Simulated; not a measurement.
# V2Br8, PBE: a self-consistent calculation at fixed positions

Program: an electronic-structure code (development build), plane waves with its own PAW datasets. The cell is a known structure type with other elements put in, then strained and with its atoms displaced. It was generated, and needn't be a real material.

## Input

Lengths are in Å, energies in eV and positions fractional. Keys for the starting density, mixing and convergence are left out.

```yaml
crystal:
  lattice:
    - [0.010528, 7.054944, -0.034242]
    - [4.107899, -3.543727, 4.648325]
    - [4.333666, 3.556351, -4.5204]
  atoms:
    - { symbol: V, position: [0.197436, 0.974605, 0.993051] }
    - { symbol: V, position: [0.773638, 0.010097, 0.999172] }
    - { symbol: Br, position: [0.226104, 0.271657, 0.771815] }
    - { symbol: Br, position: [0.77408, 0.752791, 0.169154] }
    - { symbol: Br, position: [0.267817, 0.751142, 0.69989] }
    - { symbol: Br, position: [0.230378, 0.209311, 0.307174] }
    - { symbol: Br, position: [0.72583, 0.26779, 0.307476] }
    - { symbol: Br, position: [0.766404, 0.740641, 0.690031] }
    - { symbol: Br, position: [0.745241, 0.248035, 0.803627] }
    - { symbol: Br, position: [0.301598, 0.756488, 0.147199] }
kpoints:
  mp_grid: { grid: [3, 3, 3], shift: [0.0, 0.0, 0.5] }
magnetization:
  spin_polarized: false
scf:
  occupations: { method: fermi_dirac }
  lower_state_search: "off"
hamiltonian:
  pseudopotentials: { kind: paw }
  xc: pbe
basis:
  ecutwfc: 420
```

## Result

- Free energy: -28095.9737 eV per cell, -2809.5974 eV per atom (its zero depends on the PAW datasets)
- Energy extrapolated to zero smearing: -28095.9111 eV per cell
- Valence electrons: 82
- k-points at the start of the run: 14
- Spin: not polarised

Electrons near each atom are the smooth valence density's integral over a sphere (radii in Å: V 1.40, Br 1.40). The spheres may overlap, only waves up to 11 Å⁻¹ are summed, and the values aren't ionic charges.

| Atom | Electrons |
|---|---|
| V 1 | 12.15 |
| V 2 | 11.99 |
| Br 3 | 5.97 |
| Br 4 | 6.10 |
| Br 5 | 6.10 |
| Br 6 | 6.04 |
| Br 7 | 6.02 |
| Br 8 | 6.03 |
| Br 9 | 6.00 |
| Br 10 | 6.03 |

Long-wave Fourier components of the smooth valence density, as its integral over the cell times exp(-iG·r), in electrons:

| h k l | d, Å | Re | Im |
|---|---|---|---|
| 0 0 1 | 6.226 | 23.7 | 2.14 |
| 0 1 0 | 6.175 | 22.7 | 1.25 |
| 1 -1 1 | 5.611 | -1.28 | 1.15 |
| 1 0 0 | 5.558 | 4.80 | 0.78 |
| 1 0 1 | 5.421 | 5.65 | 2.21 |
| 1 -1 0 | 5.406 | 2.79 | -0.10 |
| 0 1 -1 | 4.568 | 20.9 | 5.17 |
| 0 1 1 | 4.221 | 18.8 | 2.66 |
| 2 -1 1 | 3.527 | -16.6 | -1.37 |
| 1 -1 2 | 3.516 | 2.85 | -0.82 |
| 1 -2 1 | 3.493 | -0.26 | -4.84 |
| 1 0 -1 | 3.486 | 3.12 | -0.52 |
| 1 1 0 | 3.471 | 6.28 | -1.12 |
| 1 0 2 | 3.385 | 3.48 | 1.28 |

This state isn't known to be the ground state.
